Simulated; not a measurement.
# Fe2Y3O5Cl2, a composed functional: a self-consistent calculation at fixed positions

Program: an electronic-structure code (development build), plane waves with its own PAW datasets. The cell is a slab in vacuum. It was generated, and needn't be a real material.

## Input

Lengths are in Å, energies in eV and positions fractional. Keys for the starting density, mixing and convergence are left out.

```yaml
crystal:
  lattice:
    - [3.792385, 0.0, 0.0]
    - [0.080816, 3.769435, 0.0]
    - [0.0, 0.0, 26.49092621]
  atoms:
    - { symbol: Fe, position: [0.517966, 0.526553, 0.39209742] }
    - { symbol: Fe, position: [0.98122, 0.993298, 0.67913542] }
    - { symbol: "Y", position: [0.026491, 0.033494, 0.32119573] }
    - { symbol: O, position: [0.550836, 0.523081, 0.32086458] }
    - { symbol: Cl, position: [0.536673, 0.504974, 0.49662049] }
    - { symbol: Cl, position: [0.995283, 0.004683, 0.57172513] }
    - { symbol: O, position: [0.508955, 0.999438, 0.67192476] }
    - { symbol: O, position: [0.996797, 0.503453, 0.66984842] }
    - { symbol: O, position: [0.02286, 0.507822, 0.39863764] }
    - { symbol: O, position: [0.525368, 0.027282, 0.39713342] }
    - { symbol: "Y", position: [0.511211, 0.525613, 0.61107586] }
    - { symbol: "Y", position: [0.021769, 0.019395, 0.45485044] }
kpoints:
  mp_grid: { grid: [5, 5, 1], shift: [0.0, 0.5, 0.0] }
magnetization:
  spin_polarized: false
scf:
  occupations: { method: fermi_dirac, width: 0.0361 }
  lower_state_search: "off"
hamiltonian:
  pseudopotentials: { kind: paw }
  xc: { exchange: { rpw86: 0.83, slater: 0.17 }, correlation: lyp }
efield:
  axis: 3
  dipole_correction: true
basis:
  ecutwfc: 420
```

## Result

- Free energy: -25564.1319 eV per cell, -2130.3443 eV per atom (its zero depends on the PAW datasets)
- Energy extrapolated to zero smearing: -25564.1072 eV per cell
- Valence electrons: 109
- k-points at the start of the run: 13
- Spin: not polarised

Electrons near each atom are the smooth valence density's integral over a sphere (radii in Å: Fe 1.40, Y 1.40, O 0.95, Cl 1.28). The spheres may overlap, only waves up to 11 Å⁻¹ are summed, and the values aren't ionic charges.

| Atom | Electrons |
|---|---|
| Fe 1 | 17.02 |
| Fe 2 | 16.43 |
| Y 3 | 8.63 |
| O 4 | 5.59 |
| Cl 5 | 6.34 |
| Cl 6 | 6.34 |
| O 7 | 5.68 |
| O 8 | 5.68 |
| O 9 | 5.76 |
| O 10 | 5.77 |
| Y 11 | 8.85 |
| Y 12 | 8.93 |

Long-wave Fourier components of the smooth valence density, as its integral over the cell times exp(-iG·r), in electrons:

| h k l | d, Å | Re | Im |
|---|---|---|---|
| 0 0 1 | 26.491 | -73.7 | -0.62 |
| 0 0 2 | 13.245 | 1.57 | 7.67 |
| 0 0 3 | 8.830 | 43.2 | -18.7 |
| 0 0 4 | 6.623 | -33.9 | 22.6 |
| 0 0 5 | 5.298 | 0.54 | -11.9 |
| 0 0 6 | 4.415 | 13.3 | -7.65 |
| 1 0 0 | 3.792 | 1.56 | 4.71 |
| 0 0 7 | 3.784 | 0.46 | 20.0 |
| 0 1 0 | 3.769 | 1.30 | 1.82 |
| 1 0 1 | 3.753 | 1.89 | 11.1 |
| 1 0 -1 | 3.753 | 3.53 | -16.9 |
| 0 1 1 | 3.732 | 2.00 | 13.1 |
| 0 1 -1 | 3.732 | 4.05 | -15.5 |
| 1 0 2 | 3.645 | -7.77 | -15.6 |

This state isn't known to be the ground state.
